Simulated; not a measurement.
# OsO2K2Cl4, PBE: a self-consistent calculation at fixed positions

Program: an electronic-structure code (development build), plane waves with its own PAW datasets. The cell is strained, with displaced atoms. It was generated, and needn't be a real material.

## Input

Lengths are in Å, energies in eV and positions fractional. Keys for the starting density, mixing and convergence are left out.

```yaml
crystal:
  lattice:
    - [-3.340159, 3.541051, 4.172711]
    - [3.591116, -3.512491, 4.350375]
    - [3.264159, 3.436491, -4.149895]
  atoms:
    - { symbol: Os, position: [0.016032, 0.003212, 0.998484] }
    - { symbol: O, position: [0.206587, 0.212583, 0.009197] }
    - { symbol: O, position: [0.809526, 0.812681, 0.011034] }
    - { symbol: K, position: [0.750398, 0.244159, 0.487983] }
    - { symbol: K, position: [0.255879, 0.737119, 0.489575] }
    - { symbol: Cl, position: [0.226824, 0.236727, 0.463086] }
    - { symbol: Cl, position: [0.212915, 0.747888, 0.977526] }
    - { symbol: Cl, position: [0.749009, 0.769385, 0.51176] }
    - { symbol: Cl, position: [0.753777, 0.245313, 0.006851] }
kpoints:
  mp_grid: { grid: [4, 4, 4], shift: [0.0, 0.0, 0.5] }
magnetization:
  spin_polarized: false
scf:
  occupations: { method: fermi_dirac }
  lower_state_search: "off"
hamiltonian:
  pseudopotentials: { kind: paw }
  xc: pbe
basis:
  ecutwfc: 420
```

## Result

- Free energy: -19918.9512 eV per cell, -2213.2168 eV per atom (its zero depends on the PAW datasets)
- Energy extrapolated to zero smearing: -19918.9511 eV per cell
- Valence electrons: 74
- k-points at the start of the run: 32
- Spin: not polarised

Electrons near each atom are the smooth valence density's integral over a sphere (radii in Å: Os 1.40, O 0.95, K 1.40, Cl 1.28). The spheres may overlap, only waves up to 11 Å⁻¹ are summed, and the values aren't ionic charges.

| Atom | Electrons |
|---|---|
| Os 1 | 16.30 |
| O 2 | 5.78 |
| O 3 | 5.68 |
| K 4 | 7.82 |
| K 5 | 7.82 |
| Cl 6 | 6.36 |
| Cl 7 | 6.35 |
| Cl 8 | 6.28 |
| Cl 9 | 6.24 |

Long-wave Fourier components of the smooth valence density, as its integral over the cell times exp(-iG·r), in electrons:

| h k l | d, Å | Re | Im |
|---|---|---|---|
| 0 1 0 | 5.494 | 17.4 | -0.56 |
| 1 0 0 | 5.416 | 18.4 | -1.13 |
| 0 1 -1 | 5.376 | 18.3 | -0.55 |
| 1 0 -1 | 5.188 | 17.5 | -1.26 |
| 1 -1 0 | 4.941 | 9.55 | 0.53 |
| 0 0 1 | 4.832 | 9.49 | -1.87 |
| 1 1 -1 | 4.256 | 10.3 | 0.00 |
| 1 -1 1 | 3.488 | 14.6 | -3.71 |
| 1 -1 -1 | 3.423 | 14.0 | -2.11 |
| 0 2 -1 | 3.285 | 12.9 | -0.08 |
| 1 1 0 | 3.271 | 12.9 | 0.76 |
| 2 0 -1 | 3.167 | 12.4 | -3.52 |
| 1 1 -2 | 3.122 | 12.2 | -1.38 |
| 1 -2 1 | 2.962 | 9.09 | -0.46 |

This state isn't known to be the ground state.
